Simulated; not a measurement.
# GdMg, a composed functional: a self-consistent calculation at fixed positions

Program: an electronic-structure code (development build), plane waves with its own PAW datasets. The cell is a known structure type with other elements put in, at an estimated volume. It was generated, and needn't be a real material.

## Input

Lengths are in Å, energies in eV and positions fractional. Keys for the starting density, mixing and convergence are left out.

```yaml
crystal:
  lattice:
    - [3.804241, 0.0, 0.0]
    - [0.0, 3.804241, 0.0]
    - [0.0, 0.0, 3.804241]
  atoms:
    - { symbol: Gd, position: [0.5, 0.5, 0.5] }
    - { symbol: Mg, position: [0.0, 0.0, 0.0] }
kpoints:
  mp_grid: { grid: [3, 3, 3], shift: [0, 0, 0] }
magnetization:
  spin_polarized: false
scf:
  occupations: { method: fermi_dirac, width: 0.0204 }
hamiltonian:
  pseudopotentials: { kind: paw }
  xc:
    exchange: pbe
    correlation: pbe
    exx: { coeff: 0.147, omega: 0.131 }
basis:
  ecutwfc: 420
```

## Result

The hybrid ran on the mesh above. Its free energy and density were then corrected to a 5×5×5 mesh, by adding the change that a PBE run showed between the two meshes.

- Free energy: -11249.1047 eV per cell, -5624.5523 eV per atom (its zero depends on the PAW datasets)
- Valence electrons: 28
- Spin: not polarised

Electrons near each atom are the smooth valence density's integral over a sphere (radii in Å: Gd 1.40, Mg 1.40). The spheres may overlap, only waves up to 11 Å⁻¹ are summed, and the values aren't ionic charges.

| Atom | Electrons |
|---|---|
| Gd 1 | 15.88 |
| Mg 2 | 8.97 |

Long-wave Fourier components of the smooth valence density, as its integral over the cell times exp(-iG·r), in electrons:

| h k l | d, Å | Re | Im |
|---|---|---|---|
| 0 0 1 | 3.804 | -4.65 | 0.00 |
| 0 1 0 | 3.804 | -4.65 | 0.00 |
| 1 0 0 | 3.804 | -4.65 | 0.00 |
| 0 1 1 | 2.690 | 16.3 | 0.00 |
| 0 1 -1 | 2.690 | 16.3 | 0.00 |
| 1 0 1 | 2.690 | 16.3 | 0.00 |
| 1 0 -1 | 2.690 | 16.3 | 0.00 |
| 1 1 0 | 2.690 | 16.3 | 0.00 |
| 1 -1 0 | 2.690 | 16.3 | 0.00 |
| 1 1 1 | 2.196 | -1.69 | 0.00 |
| 1 1 -1 | 2.196 | -1.69 | 0.00 |
| 1 -1 1 | 2.196 | -1.69 | 0.00 |
| 1 -1 -1 | 2.196 | -1.72 | 0.00 |
| 0 0 2 | 1.902 | 11.8 | 0.00 |

This state isn't known to be the ground state.
